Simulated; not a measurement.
# La2Ni2AlC, r2SCANh: a self-consistent calculation at fixed positions

Program: an electronic-structure code (development build), plane waves with its own PAW datasets. The cell is a known structure type with other elements put in, then strained and with its atoms displaced. It was generated, and needn't be a real material.

## Input

Lengths are in Å, energies in eV and positions fractional. Keys for the starting density, mixing and convergence are left out.

```yaml
crystal:
  lattice:
    - [-2.130987, 3.164308, 4.638493]
    - [4.283449, 0.010146, 0.003058]
    - [2.145817, 3.149389, -4.62163]
  atoms:
    - { symbol: La, position: [0.172604, 0.703746, 0.826213] }
    - { symbol: La, position: [0.813831, 0.26711, 0.18858] }
    - { symbol: Ni, position: [0.253875, 0.978172, 0.301064] }
    - { symbol: Ni, position: [0.667483, 0.003459, 0.699058] }
    - { symbol: Al, position: [0.496297, 0.51495, 0.518223] }
    - { symbol: C, position: [0.99592, 0.998934, 0.972431] }
kpoints:
  mp_grid: { grid: [2, 3, 2], shift: [0, 0, 0] }
magnetization:
  spin_polarized: false
scf:
  occupations: { method: fermi_dirac }
hamiltonian:
  pseudopotentials: { kind: paw }
  xc: r2scanh
basis:
  ecutwfc: 500
```

## Result

The hybrid ran on the mesh above. Its free energy and density were then corrected to a 4×5×4 mesh, by adding the change that an r2SCAN run showed between the two meshes.

- Free energy: -25011.1038 eV per cell, -4168.5173 eV per atom (its zero depends on the PAW datasets)
- Valence electrons: 65
- k-points at the start of the run: 8
- Spin: not polarised

Electrons near each atom are the smooth valence density's integral over a sphere (radii in Å: La 1.40, Ni 1.38, Al 1.40, C 1.06). The spheres may overlap, only waves up to 11 Å⁻¹ are summed, and the values aren't ionic charges.

| Atom | Electrons |
|---|---|
| La 1 | 8.22 |
| La 2 | 8.13 |
| Ni 3 | 17.92 |
| Ni 4 | 17.94 |
| Al 5 | 2.14 |
| C 6 | 3.76 |

Long-wave Fourier components of the smooth valence density, as its integral over the cell times exp(-iG·r), in electrons:

| h k l | d, Å | Re | Im |
|---|---|---|---|
| 1 0 0 | 5.230 | -0.41 | -1.86 |
| 0 0 1 | 5.204 | -2.44 | 0.56 |
| 1 0 -1 | 4.631 | 27.1 | 6.75 |
| 0 1 0 | 3.890 | 29.8 | 1.75 |
| 1 -1 -1 | 3.886 | 24.5 | 5.08 |
| 0 1 1 | 3.552 | -13.3 | -0.55 |
| 1 -1 0 | 3.537 | -16.1 | -1.28 |
| 1 0 1 | 3.157 | -10.7 | -5.29 |
| 1 1 0 | 2.825 | 3.39 | -0.71 |
| 2 -1 -1 | 2.813 | -1.53 | -3.43 |
| 1 -1 -2 | 2.813 | -1.88 | -1.91 |
| 0 1 -1 | 2.808 | -2.11 | -0.21 |
| 2 0 -1 | 2.780 | -9.88 | -3.96 |
| 1 0 -2 | 2.768 | -14.0 | -3.97 |

This state isn't known to be the ground state.
